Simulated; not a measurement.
# Na2MgC2O6, PBE: a self-consistent calculation at fixed positions

Program: an electronic-structure code (development build), plane waves with its own PAW datasets. The cell matches entry 9000298 of the Crystallography Open Database, at 1.037 times its volume per atom.

## Input

Lengths are in Å, energies in eV and positions fractional. Keys for the starting density, mixing and convergence are left out.

```yaml
crystal:
  lattice:
    - [5.002934, 0.0, 0.0]
    - [-2.501467, 4.33267, 0.0]
    - [-2.501467, 1.44422, 5.536097]
  atoms:
    - { symbol: Na, position: [0.196, 0.804, 0.588] }
    - { symbol: Na, position: [0.804, 0.196, 0.412] }
    - { symbol: Mg, position: [0.0, 0.0, 0.0] }
    - { symbol: C, position: [0.41, 0.59, 0.23] }
    - { symbol: C, position: [0.59, 0.41, 0.77] }
    - { symbol: O, position: [0.703, 0.682, 0.23] }
    - { symbol: O, position: [0.318, 0.791, 0.23] }
    - { symbol: O, position: [0.209, 0.297, 0.23] }
    - { symbol: O, position: [0.297, 0.318, 0.77] }
    - { symbol: O, position: [0.682, 0.209, 0.77] }
    - { symbol: O, position: [0.791, 0.703, 0.77] }
kpoints:
  mp_grid: { grid: [4, 4, 3], shift: [0.5, 0.5, 0.5] }
magnetization:
  spin_polarized: false
scf:
  occupations: { method: gaussian, width: 0.0157 }
  lower_state_search: "off"
hamiltonian:
  pseudopotentials: { kind: paw }
  xc: pbe
basis:
  ecutwfc: 420
```

## Result

- Free energy: -8808.9092 eV per cell, -800.8099 eV per atom (its zero depends on the PAW datasets)
- Energy extrapolated to zero smearing: -8808.9092 eV per cell
- Valence electrons: 72
- k-points at the start of the run: 24
- Spin: not polarised

Electrons near each atom are the smooth valence density's integral over a sphere (radii in Å: Na 1.40, Mg 1.40, C 1.06, O 0.95). The spheres may overlap, only waves up to 11 Å⁻¹ are summed, and the values aren't ionic charges.

| Atom | Electrons |
|---|---|
| Na 1 | 8.30 |
| Na 2 | 8.30 |
| Mg 3 | 9.53 |
| C 4 | 5.82 |
| C 5 | 5.82 |
| O 6 | 5.97 |
| O 7 | 5.97 |
| O 8 | 5.97 |
| O 9 | 5.97 |
| O 10 | 5.97 |
| O 11 | 5.97 |

Long-wave Fourier components of the smooth valence density, as its integral over the cell times exp(-iG·r), in electrons:

| h k l | d, Å | Re | Im |
|---|---|---|---|
| 0 0 1 | 5.536 | 0.13 | 0.00 |
| 0 1 0 | 4.192 | 3.76 | 0.00 |
| 1 0 0 | 4.192 | 3.76 | 0.00 |
| 1 -1 -1 | 4.192 | 3.76 | 0.00 |
| 0 1 1 | 3.841 | 7.30 | 0.00 |
| 1 0 -1 | 3.841 | 7.30 | 0.00 |
| 1 -1 0 | 3.841 | 7.30 | 0.00 |
| 0 1 -1 | 2.998 | -1.32 | 0.00 |
| 1 0 1 | 2.998 | -1.32 | 0.00 |
| 1 -1 -2 | 2.998 | -1.32 | 0.00 |
| 0 0 2 | 2.768 | -15.8 | 0.00 |
| 0 1 2 | 2.636 | 27.8 | 0.00 |
| 1 0 -2 | 2.636 | 27.8 | 0.00 |
| 1 -1 1 | 2.636 | 27.8 | 0.00 |

This state isn't known to be the ground state.
